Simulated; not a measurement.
# Se8Tb4K2Cu2, a composed functional: a self-consistent calculation at fixed positions

Program: an electronic-structure code (development build), plane waves with its own PAW datasets. The cell is a known structure type with other elements put in, then strained and with its atoms displaced. It was generated, and needn't be a real material.

## Input

Lengths are in Å, energies in eV and positions fractional. Keys for the starting density, mixing and convergence are left out.

```yaml
crystal:
  lattice:
    - [4.10894, -0.072265, 0.015364]
    - [2.176715, -7.05648, -0.082683]
    - [-0.053086, -0.18458, -13.754158]
  atoms:
    - { symbol: Se, position: [0.422254, 0.142643, 0.765875] }
    - { symbol: Se, position: [0.551104, 0.841033, 0.244841] }
    - { symbol: Tb, position: [0.409624, 0.261299, 0.928362] }
    - { symbol: Tb, position: [0.675862, 0.734302, 0.435963] }
    - { symbol: Tb, position: [0.658373, 0.712481, 0.059917] }
    - { symbol: Tb, position: [0.387571, 0.24822, 0.563277] }
    - { symbol: K, position: [0.108234, 0.783427, 0.745054] }
    - { symbol: K, position: [0.890413, 0.223774, 0.245324] }
    - { symbol: Cu, position: [0.859931, 0.324834, 0.748968] }
    - { symbol: Cu, position: [0.158719, 0.663629, 0.251907] }
    - { symbol: Se, position: [0.266143, 0.488157, 0.387303] }
    - { symbol: Se, position: [0.768953, 0.528651, 0.890387] }
    - { symbol: Se, position: [0.688301, 0.556539, 0.609571] }
    - { symbol: Se, position: [0.260023, 0.477886, 0.10191] }
    - { symbol: Se, position: [0.018057, 0.012796, 0.99805] }
    - { symbol: Se, position: [0.980693, 0.015027, 0.498324] }
kpoints:
  mp_grid: { grid: [5, 3, 2], shift: [0.5, 0.5, 0.0] }
magnetization:
  spin_polarized: false
scf:
  occupations: { method: fermi_dirac, width: 0.0431 }
  lower_state_search: standard
hamiltonian:
  pseudopotentials: { kind: paw }
  xc: { exchange: r2scan, correlation: pbe }
basis:
  ecutwfc: 500
```

## Result

- Free energy: -99994.6309 eV per cell, -6249.6644 eV per atom (its zero depends on the PAW datasets)
- Energy extrapolated to zero smearing: -99994.6283 eV per cell
- Valence electrons: 260
- k-points at the start of the run: 16
- Spin: not polarised

Electrons near each atom are the smooth valence density's integral over a sphere (radii in Å: Se 1.40, Tb 1.40, K 1.40, Cu 1.40). The spheres may overlap, only waves up to 11 Å⁻¹ are summed, and the values aren't ionic charges.

| Atom | Electrons |
|---|---|
| Se 1 | 15.43 |
| Se 2 | 15.32 |
| Tb 3 | 16.92 |
| Tb 4 | 16.81 |
| Tb 5 | 16.83 |
| Tb 6 | 16.69 |
| K 7 | 7.86 |
| K 8 | 7.84 |
| Cu 9 | 18.66 |
| Cu 10 | 18.85 |
| Se 11 | 15.38 |
| Se 12 | 15.30 |
| Se 13 | 15.21 |
| Se 14 | 15.33 |
| Se 15 | 15.15 |
| Se 16 | 15.22 |

Long-wave Fourier components of the smooth valence density, as its integral over the cell times exp(-iG·r), in electrons:

| h k l | d, Å | Re | Im |
|---|---|---|---|
| 0 0 1 | 13.750 | 2.21 | 1.48 |
| 0 1 0 | 7.015 | -32.3 | 1.80 |
| 0 0 2 | 6.875 | 7.33 | 4.16 |
| 0 1 1 | 6.317 | 55.7 | 0.92 |
| 0 1 -1 | 6.183 | -61.3 | -8.10 |
| 0 1 2 | 4.977 | 14.3 | -0.07 |
| 0 1 -2 | 4.846 | 6.01 | -1.71 |
| 0 0 3 | 4.583 | -3.01 | 1.19 |
| 1 1 0 | 3.979 | -14.0 | 0.14 |
| 1 0 0 | 3.905 | -10.3 | 3.63 |
| 0 1 3 | 3.885 | -0.37 | 9.91 |
| 1 1 -1 | 3.823 | -25.8 | -0.81 |
| 1 1 1 | 3.822 | 22.3 | -5.30 |
| 0 1 -3 | 3.791 | -12.3 | 4.81 |

This state isn't known to be the ground state.
